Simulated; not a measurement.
# SrF2, PBE: a self-consistent calculation at fixed positions

Program: an electronic-structure code (development build), plane waves with its own PAW datasets. The cell matches entry 9009043 of the Crystallography Open Database, at 0.994 times its volume per atom.

## Input

Lengths are in Å, energies in eV and positions fractional. Keys for the starting density, mixing and convergence are left out.

```yaml
crystal:
  lattice:
    - [0.0, 2.894056, 2.894056]
    - [2.894056, 0.0, 2.894056]
    - [2.894056, 2.894056, 0.0]
  atoms:
    - { symbol: Sr, position: [0.0, 0.0, 0.0] }
    - { symbol: F, position: [0.25, 0.25, 0.25] }
    - { symbol: F, position: [0.75, 0.75, 0.75] }
kpoints:
  mp_grid: { grid: [5, 5, 5], shift: [0.0, 0.0, 0.0] }
magnetization:
  spin_polarized: false
scf:
  occupations: { method: fermi_dirac }
  lower_state_search: "off"
hamiltonian:
  pseudopotentials: { kind: paw }
  xc: pbe
basis:
  ecutwfc: 420
```

## Result

- Free energy: -5167.1891 eV per cell, -1722.3964 eV per atom (its zero depends on the PAW datasets)
- Energy extrapolated to zero smearing: -5167.1891 eV per cell
- Valence electrons: 24
- k-points at the start of the run: 10
- Spin: not polarised

Electrons near each atom are the smooth valence density's integral over a sphere (radii in Å: Sr 1.40, F 0.96). The spheres may overlap, only waves up to 11 Å⁻¹ are summed, and the values aren't ionic charges.

| Atom | Electrons |
|---|---|
| Sr 1 | 8.06 |
| F 2 | 6.73 |
| F 3 | 6.73 |

Long-wave Fourier components of the smooth valence density, as its integral over the cell times exp(-iG·r), in electrons:

| h k l | d, Å | Re | Im |
|---|---|---|---|
| 0 0 1 | 3.342 | 5.29 | 0.00 |
| 0 1 0 | 3.342 | 5.29 | 0.00 |
| 1 0 0 | 3.342 | 5.29 | 0.00 |
| 1 1 1 | 3.342 | 5.29 | 0.00 |
| 0 1 1 | 2.894 | -6.44 | 0.00 |
| 1 0 1 | 2.894 | -6.44 | 0.00 |
| 1 1 0 | 2.894 | -6.44 | 0.00 |
| 0 1 -1 | 2.046 | 10.7 | 0.00 |
| 1 0 -1 | 2.046 | 10.7 | 0.00 |
| 1 1 2 | 2.046 | 10.7 | 0.00 |
| 1 2 1 | 2.046 | 10.7 | 0.00 |
| 1 -1 0 | 2.046 | 10.7 | 0.00 |
| 2 1 1 | 2.046 | 10.7 | 0.00 |
| 0 1 2 | 1.745 | 1.54 | 0.00 |

This state isn't known to be the ground state.
